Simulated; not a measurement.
# Zn8Cl4N4, a composed functional: a self-consistent calculation at fixed positions

Program: an electronic-structure code (development build), plane waves with its own PAW datasets. The cell is strained, with displaced atoms. It was generated, and needn't be a real material.

## Input

Lengths are in Å, energies in eV and positions fractional. Keys for the starting density, mixing and convergence are left out.

```yaml
crystal:
  lattice:
    - [6.270153, -0.035199, -0.009929]
    - [-0.042409, 7.528713, -0.012867]
    - [-0.00961, -0.010337, 6.022262]
  atoms:
    - { symbol: Zn, position: [0.383038, 0.322648, 0.673621] }
    - { symbol: Zn, position: [0.623654, 0.667992, 0.181433] }
    - { symbol: Zn, position: [0.128288, 0.819017, 0.175377] }
    - { symbol: Zn, position: [0.875243, 0.179093, 0.675939] }
    - { symbol: Zn, position: [0.031129, 0.455848, 0.328683] }
    - { symbol: Zn, position: [0.973027, 0.555013, 0.827024] }
    - { symbol: Zn, position: [0.472555, 0.947042, 0.819636] }
    - { symbol: Zn, position: [0.523154, 0.06263, 0.325647] }
    - { symbol: Cl, position: [0.574454, 0.623449, 0.632932] }
    - { symbol: Cl, position: [0.42214, 0.381204, 0.118451] }
    - { symbol: Cl, position: [0.909978, 0.1214, 0.126287] }
    - { symbol: Cl, position: [0.083992, 0.877732, 0.62608] }
    - { symbol: "N", position: [0.072583, 0.370994, 0.624954] }
    - { symbol: "N", position: [0.909172, 0.623919, 0.125835] }
    - { symbol: "N", position: [0.419722, 0.870045, 0.124691] }
    - { symbol: "N", position: [0.577923, 0.128366, 0.629723] }
kpoints:
  mp_grid: { grid: [3, 3, 3], shift: [0.0, 0.0, 0.0] }
magnetization:
  spin_polarized: false
scf:
  occupations: { method: fermi_dirac }
  lower_state_search: "off"
hamiltonian:
  pseudopotentials: { kind: paw }
  xc: { exchange: r2scan, correlation: pbesol }
basis:
  ecutwfc: 500
```

## Result

- Free energy: -32545.0131 eV per cell, -2034.0633 eV per atom (its zero depends on the PAW datasets)
- Energy extrapolated to zero smearing: -32545.0131 eV per cell
- Valence electrons: 144
- k-points at the start of the run: 14
- Spin: not polarised

Electrons near each atom are the smooth valence density's integral over a sphere (radii in Å: Zn 1.40, Cl 1.28, N 1.02). The spheres may overlap, only waves up to 11 Å⁻¹ are summed, and the values aren't ionic charges.

| Atom | Electrons |
|---|---|
| Zn 1 | 11.41 |
| Zn 2 | 11.52 |
| Zn 3 | 11.43 |
| Zn 4 | 11.53 |
| Zn 5 | 11.53 |
| Zn 6 | 11.48 |
| Zn 7 | 11.52 |
| Zn 8 | 11.42 |
| Cl 9 | 6.23 |
| Cl 10 | 6.23 |
| Cl 11 | 6.21 |
| Cl 12 | 6.22 |
| N 13 | 4.94 |
| N 14 | 4.98 |
| N 15 | 4.91 |
| N 16 | 4.99 |

Long-wave Fourier components of the smooth valence density, as its integral over the cell times exp(-iG·r), in electrons:

| h k l | d, Å | Re | Im |
|---|---|---|---|
| 0 1 0 | 7.528 | -1.42 | -0.07 |
| 1 0 0 | 6.270 | -1.15 | 0.10 |
| 0 0 1 | 6.022 | -0.41 | 0.46 |
| 1 -1 0 | 4.845 | -23.3 | -1.88 |
| 1 1 0 | 4.791 | -20.7 | 0.62 |
| 0 1 -1 | 4.711 | -19.5 | 19.6 |
| 0 1 1 | 4.695 | 18.6 | 21.8 |
| 1 0 -1 | 4.350 | 0.34 | 0.66 |
| 1 0 1 | 4.336 | -0.16 | 0.25 |
| 1 -1 -1 | 3.775 | 5.47 | -6.70 |
| 1 -1 1 | 3.774 | -4.73 | -7.41 |
| 0 2 0 | 3.764 | 6.82 | -2.65 |
| 1 1 -1 | 3.758 | 4.46 | -7.10 |
| 1 1 1 | 3.741 | -3.15 | -7.57 |

This state isn't known to be the ground state.
